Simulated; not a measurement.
# Ir2Cl6, r2SCANh: a self-consistent calculation at fixed positions

Program: an electronic-structure code (development build), plane waves with its own PAW datasets. The cell is a known structure type with other elements put in, then strained and with its atoms displaced. It was generated, and needn't be a real material.

## Input

Lengths are in Å, energies in eV and positions fractional. Keys for the starting density, mixing and convergence are left out.

```yaml
crystal:
  lattice:
    - [0.002364, -3.47338, 5.117417]
    - [2.777822, -1.98714, -5.083497]
    - [3.950507, 1.994158, 5.091399]
  atoms:
    - { symbol: Ir, position: [0.988696, 0.06074, 0.006638] }
    - { symbol: Ir, position: [0.473164, 0.493855, 0.526716] }
    - { symbol: Cl, position: [0.416159, 0.891849, 0.724031] }
    - { symbol: Cl, position: [0.083886, 0.181796, 0.687287] }
    - { symbol: Cl, position: [0.699222, 0.593667, 0.738036] }
    - { symbol: Cl, position: [0.581152, 0.072388, 0.214426] }
    - { symbol: Cl, position: [0.969182, 0.815477, 0.257935] }
    - { symbol: Cl, position: [0.222082, 0.42492, 0.263514] }
kpoints:
  mp_grid: { grid: [2, 2, 2], shift: [0, 0, 0] }
magnetization:
  spin_polarized: false
scf:
  occupations: { method: fermi_dirac, width: 0.1421 }
hamiltonian:
  pseudopotentials: { kind: paw }
  xc: r2scanh
basis:
  ecutwfc: 500
```

## Result

The hybrid ran on the mesh above. Its free energy and density were then corrected to a 4×4×3 mesh, by adding the change that an r2SCAN run showed between the two meshes.

- Free energy: -30396.8240 eV per cell, -3799.6030 eV per atom (its zero depends on the PAW datasets)
- Valence electrons: 76
- k-points at the start of the run: 8
- Spin: not polarised

Electrons near each atom are the smooth valence density's integral over a sphere (radii in Å: Ir 1.40, Cl 1.28). The spheres may overlap, only waves up to 11 Å⁻¹ are summed, and the values aren't ionic charges.

| Atom | Electrons |
|---|---|
| Ir 1 | 15.69 |
| Ir 2 | 15.89 |
| Cl 3 | 6.23 |
| Cl 4 | 6.29 |
| Cl 5 | 6.38 |
| Cl 6 | 6.24 |
| Cl 7 | 6.11 |
| Cl 8 | 6.21 |

Long-wave Fourier components of the smooth valence density, as the integral over the cell of the density times exp(-iG·r), in electrons:

| h k l | d, Å | Re | Im |
|---|---|---|---|
| 0 0 1 | 5.730 | -2.85 | 1.36 |
| 1 0 0 | 5.099 | -0.01 | -3.26 |
| 1 -1 1 | 5.098 | -3.15 | 8.40 |
| 0 1 0 | 5.055 | 3.14 | -3.93 |
| 1 0 1 | 4.537 | 22.3 | -1.22 |
| 1 -1 0 | 4.534 | 26.9 | 8.96 |
| 0 1 -1 | 4.503 | 26.5 | -0.80 |
| 1 -1 2 | 3.348 | 20.2 | 1.79 |
| 1 0 -1 | 3.347 | 20.3 | 9.08 |
| 0 1 1 | 3.336 | 19.3 | -5.79 |
| 2 -1 1 | 3.092 | 7.50 | 3.88 |
| 1 1 0 | 3.064 | 13.5 | -2.04 |
| 1 -2 1 | 3.062 | 4.49 | 5.61 |
| 1 0 2 | 2.892 | 0.60 | 2.99 |

This state isn't known to be the ground state.
